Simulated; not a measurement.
# B4Ru6Er2, PBE: a self-consistent calculation at fixed positions

Program: an electronic-structure code (development build), plane waves with its own PAW datasets. The cell is strained, with displaced atoms. It was generated, and needn't be a real material.

## Input

Lengths are in Å, energies in eV and positions fractional. Keys for the starting density, mixing and convergence are left out.

```yaml
crystal:
  lattice:
    - [2.863719, 4.647859, -0.215667]
    - [-2.760151, 4.588064, -0.110402]
    - [-0.116182, -0.207781, 6.441425]
  atoms:
    - { symbol: B, position: [0.325267, 0.329913, 0.999311] }
    - { symbol: B, position: [0.330811, 0.338821, 0.507517] }
    - { symbol: B, position: [0.662485, 0.672447, 0.998892] }
    - { symbol: B, position: [0.664927, 0.662627, 0.501867] }
    - { symbol: Ru, position: [0.500036, 0.503381, 0.26294] }
    - { symbol: Ru, position: [0.502878, 0.496727, 0.750722] }
    - { symbol: Ru, position: [0.500209, 0.990572, 0.251228] }
    - { symbol: Ru, position: [0.501255, 0.008612, 0.749092] }
    - { symbol: Ru, position: [0.003319, 0.497497, 0.251448] }
    - { symbol: Ru, position: [0.996152, 0.507317, 0.744311] }
    - { symbol: Er, position: [0.997752, 0.000434, 0.000322] }
    - { symbol: Er, position: [0.005658, 0.993275, 0.498888] }
kpoints:
  mp_grid: { grid: [4, 4, 3], shift: [0.5, 0.5, 0.5] }
magnetization:
  spin_polarized: false
scf:
  occupations: { method: fermi_dirac }
  lower_state_search: "off"
hamiltonian:
  pseudopotentials: { kind: paw }
  xc: pbe
basis:
  ecutwfc: 420
```

## Result

- Free energy: -60071.5093 eV per cell, -5005.9591 eV per atom (its zero depends on the PAW datasets)
- Energy extrapolated to zero smearing: -60070.8553 eV per cell
- Valence electrons: 152
- k-points at the start of the run: 24
- Spin: not polarised

Electrons near each atom are the smooth valence density's integral over a sphere (radii in Å: B 1.15, Ru 1.40, Er 1.40). The spheres may overlap, only waves up to 11 Å⁻¹ are summed, and the values aren't ionic charges.

| Atom | Electrons |
|---|---|
| B 1 | 2.88 |
| B 2 | 3.01 |
| B 3 | 2.92 |
| B 4 | 3.04 |
| Ru 5 | 15.41 |
| Ru 6 | 15.44 |
| Ru 7 | 15.33 |
| Ru 8 | 15.37 |
| Ru 9 | 15.30 |
| Ru 10 | 15.35 |
| Er 11 | 20.01 |
| Er 12 | 20.02 |

Long-wave Fourier components of the smooth valence density, as its integral over the cell times exp(-iG·r), in electrons:

| h k l | d, Å | Re | Im |
|---|---|---|---|
| 0 0 1 | 6.427 | -1.92 | 0.04 |
| 1 0 0 | 4.842 | 6.17 | -0.10 |
| 0 1 0 | 4.757 | 6.09 | 1.22 |
| 1 1 0 | 4.610 | 6.17 | 0.39 |
| 1 0 -1 | 3.996 | 1.36 | 1.05 |
| 1 1 -1 | 3.870 | 1.49 | 0.21 |
| 0 1 -1 | 3.831 | 0.33 | -0.55 |
| 0 1 1 | 3.815 | 2.62 | -1.02 |
| 1 0 1 | 3.751 | -0.18 | 0.51 |
| 1 1 1 | 3.632 | -2.29 | -0.11 |
| 0 0 2 | 3.213 | -24.9 | 1.26 |
| 1 -1 0 | 2.810 | 14.2 | -1.02 |
| 1 0 -2 | 2.763 | 42.9 | 1.24 |
| 1 1 -2 | 2.723 | 42.3 | -2.07 |

This state isn't known to be the ground state.
